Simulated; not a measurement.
# Ag2Te4Ga2, r2SCAN: a self-consistent calculation at fixed positions

Program: an electronic-structure code (development build), plane waves with its own PAW datasets. The cell is a known structure type with other elements put in, at an estimated volume. It was generated, and needn't be a real material.

## Input

Lengths are in Å, energies in eV and positions fractional. Keys for the starting density, mixing and convergence are left out.

```yaml
crystal:
  lattice:
    - [0.0, 6.093915, 0.0]
    - [6.093915, 0.0, 0.0]
    - [3.046958, 3.046958, -6.054265]
  atoms:
    - { symbol: Ag, position: [0.0, 0.0, 0.0] }
    - { symbol: Ag, position: [0.75, 0.25, 0.5] }
    - { symbol: Te, position: [0.375, 0.375, 0.75] }
    - { symbol: Te, position: [0.625, 0.125, 0.25] }
    - { symbol: Te, position: [0.875, 0.875, 0.75] }
    - { symbol: Te, position: [0.125, 0.625, 0.25] }
    - { symbol: Ga, position: [0.5, 0.5, 0.0] }
    - { symbol: Ga, position: [0.25, 0.75, 0.5] }
kpoints:
  mp_grid: { grid: [4, 4, 3], shift: [0.0, 0.0, 0.0] }
magnetization:
  spin_polarized: false
scf:
  occupations: { method: tetrahedron }
  lower_state_search: "off"
hamiltonian:
  pseudopotentials: { kind: paw }
  xc: r2scan
basis:
  ecutwfc: 500
```

## Result

- Free energy: -50769.9026 eV per cell, -6346.2378 eV per atom (its zero depends on the PAW datasets)
- Valence electrons: 128
- k-points at the start of the run: 17
- Spin: not polarised

Electrons near each atom are the smooth valence density's integral over a sphere (radii in Å: Ag 1.40, Te 1.40, Ga 1.40). The spheres may overlap, only waves up to 11 Å⁻¹ are summed, and the values aren't ionic charges.

| Atom | Electrons |
|---|---|
| Ag 1 | 18.28 |
| Ag 2 | 18.28 |
| Te 3 | 14.27 |
| Te 4 | 14.27 |
| Te 5 | 14.27 |
| Te 6 | 14.27 |
| Ga 7 | 12.00 |
| Ga 8 | 12.00 |

Long-wave Fourier components of the smooth valence density, as its integral over the cell times exp(-iG·r), in electrons:

| h k l | d, Å | Re | Im |
|---|---|---|---|
| 0 1 1 | 5.443 | 5.28 | 5.28 |
| 1 0 1 | 5.443 | 5.28 | -5.28 |
| 0 1 0 | 5.443 | 5.28 | -5.28 |
| 1 0 0 | 5.443 | 5.28 | 5.28 |
| 1 1 2 | 3.511 | 47.5 | -42.5 |
| 1 1 0 | 3.511 | 47.5 | 42.5 |
| 1 -1 1 | 3.511 | 47.5 | 42.5 |
| 1 -1 -1 | 3.511 | 47.5 | -42.5 |
| 0 1 2 | 3.365 | 4.13 | -4.13 |
| 1 0 2 | 3.365 | 4.13 | 4.13 |
| 0 1 -1 | 3.365 | 4.13 | 4.13 |
| 1 0 -1 | 3.365 | 4.13 | -4.13 |
| 0 2 1 | 3.047 | 5.73 | 0.00 |
| 2 0 1 | 3.047 | 5.73 | 0.00 |

This state isn't known to be the ground state.
